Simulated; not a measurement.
# Ga9Cs3, a composed functional: a self-consistent calculation at fixed positions

Program: an electronic-structure code (development build), plane waves with its own PAW datasets. The cell is a known structure type with other elements put in, at an estimated volume. It was generated, and needn't be a real material.

## Input

Lengths are in Å, energies in eV and positions fractional. Keys for the starting density, mixing and convergence are left out.

```yaml
crystal:
  lattice:
    - [0.0, 6.530927, 0.0]
    - [6.530927, 0.0, 0.0]
    - [3.265464, 3.265464, -7.69761]
  atoms:
    - { symbol: Ga, position: [0.3931, 0.6985, 0.2138] }
    - { symbol: Ga, position: [0.3015, 0.6069, 0.7862] }
    - { symbol: Ga, position: [0.3931, 0.0877, 0.2138] }
    - { symbol: Ga, position: [0.9123, 0.6069, 0.7862] }
    - { symbol: Ga, position: [0.2217, 0.428, 0.5566] }
    - { symbol: Ga, position: [0.572, 0.7783, 0.4434] }
    - { symbol: Ga, position: [0.2217, 0.0154, 0.5566] }
    - { symbol: Ga, position: [0.9846, 0.7783, 0.4434] }
    - { symbol: Cs, position: [0.8725, 0.3725, 0.255] }
    - { symbol: Cs, position: [0.6275, 0.1275, 0.745] }
    - { symbol: Cs, position: [0.0, 0.0, 0.0] }
    - { symbol: Ga, position: [0.5, 0.5, 0.0] }
kpoints:
  mp_grid: { grid: [3, 3, 3], shift: [0.0, 0.0, 0.0] }
magnetization:
  spin_polarized: false
scf:
  occupations: { method: methfessel_paxton, width: 0.2712 }
  lower_state_search: "off"
hamiltonian:
  pseudopotentials: { kind: paw }
  xc:
    exchange: { pbe: { weight: 1.0, kappa: 0.504, mu: 0.1409 } }
    correlation: pbesol
basis:
  ecutwfc: 420
```

## Result

- Free energy: -50539.9917 eV per cell, -4211.6660 eV per atom (its zero depends on the PAW datasets)
- Energy extrapolated to zero smearing: -50539.9995 eV per cell
- Valence electrons: 144
- k-points at the start of the run: 6
- Spin: not polarised

Electrons near each atom are the smooth valence density's integral over a sphere (radii in Å: Ga 1.40, Cs 1.40). The spheres may overlap, only waves up to 11 Å⁻¹ are summed, and the values aren't ionic charges.

| Atom | Electrons |
|---|---|
| Ga 1 | 12.00 |
| Ga 2 | 12.00 |
| Ga 3 | 12.00 |
| Ga 4 | 12.00 |
| Ga 5 | 11.89 |
| Ga 6 | 11.89 |
| Ga 7 | 11.89 |
| Ga 8 | 11.89 |
| Cs 9 | 6.70 |
| Cs 10 | 6.70 |
| Cs 11 | 6.69 |
| Ga 12 | 12.07 |

Long-wave Fourier components of the smooth valence density, as its integral over the cell times exp(-iG·r), in electrons:

| h k l | d, Å | Re | Im |
|---|---|---|---|
| 0 0 1 | 7.698 | -15.5 | 0.00 |
| 0 1 0 | 6.012 | -12.0 | 26.9 |
| 1 0 1 | 6.012 | -12.0 | 26.9 |
| 0 1 1 | 6.012 | -12.0 | -26.9 |
| 1 0 0 | 6.012 | -12.0 | -26.9 |
| 1 1 1 | 4.618 | 2.51 | 0.00 |
| 1 -1 0 | 4.618 | 2.51 | 0.00 |
| 0 1 -1 | 4.035 | -13.4 | 5.97 |
| 1 0 2 | 4.035 | -13.4 | 5.97 |
| 0 1 2 | 4.035 | -13.4 | -5.97 |
| 1 0 -1 | 4.035 | -13.4 | -5.97 |
| 1 1 0 | 3.960 | 1.42 | 0.00 |
| 1 1 2 | 3.960 | 1.42 | 0.00 |
| 1 -1 1 | 3.960 | 1.42 | 0.00 |

This state isn't known to be the ground state.
